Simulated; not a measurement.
# Se, PBE: a self-consistent calculation at fixed positions

Program: an electronic-structure code (development build), plane waves with its own PAW datasets. The system is an isolated atom, molecule or cluster in a periodic box.

## Input

Lengths are in Å, energies in eV and positions fractional. Keys for the starting density, mixing and convergence are left out.

```yaml
crystal:
  lattice:
    - [6.29159, 0.0, 0.0]
    - [0.0, 9.008964, 0.0]
    - [0.0, 0.0, 6.624629]
  atoms:
    - { symbol: Se, position: [0.855394, 0.480839, 0.600235] }
kpoints:
  mp_grid: { grid: [1, 1, 1], shift: [0.0, 0.0, 0.0] }
magnetization:
  spin_polarized: false
scf:
  occupations: { method: fermi_dirac }
  lower_state_search: "off"
hamiltonian:
  pseudopotentials: { kind: paw }
  xc: pbe
basis:
  ecutwfc: 420
```

## Result

- Free energy: -5465.9080 eV per cell, -5465.9080 eV per atom (its zero depends on the PAW datasets)
- Energy extrapolated to zero smearing: -5465.7172 eV per cell
- Valence electrons: 16
- k-points at the start of the run: 1
- Spin: not polarised

Electrons near each atom are the smooth valence density's integral over a sphere (radii in Å: Se 1.40). The spheres may overlap, only waves up to 11 Å⁻¹ are summed, and the values aren't ionic charges.

| Atom | Electrons |
|---|---|
| Se 1 | 14.46 |

Long-wave Fourier components of the smooth valence density, as its integral over the cell times exp(-iG·r), in electrons:

| h k l | d, Å | Re | Im |
|---|---|---|---|
| 0 1 0 | 9.009 | -15.0 | -1.82 |
| 0 0 1 | 6.625 | -11.7 | 8.56 |
| 1 0 0 | 6.292 | 8.84 | 11.3 |
| 0 1 1 | 5.337 | 12.1 | -6.75 |
| 0 1 -1 | 5.337 | 10.1 | 9.43 |
| 1 1 0 | 5.158 | -7.07 | -11.7 |
| 1 -1 0 | 5.158 | -9.67 | -9.72 |
| 1 0 1 | 4.562 | -12.7 | -3.63 |
| 1 0 -1 | 4.562 | -0.43 | -13.2 |
| 0 2 0 | 4.505 | 12.7 | 3.13 |
| 1 1 1 | 4.070 | 11.6 | 4.91 |
| 1 1 -1 | 4.070 | -1.11 | 12.6 |
| 1 -1 1 | 4.070 | 12.5 | 1.99 |
| 1 -1 -1 | 4.070 | 1.92 | 12.5 |

This state isn't known to be the ground state.
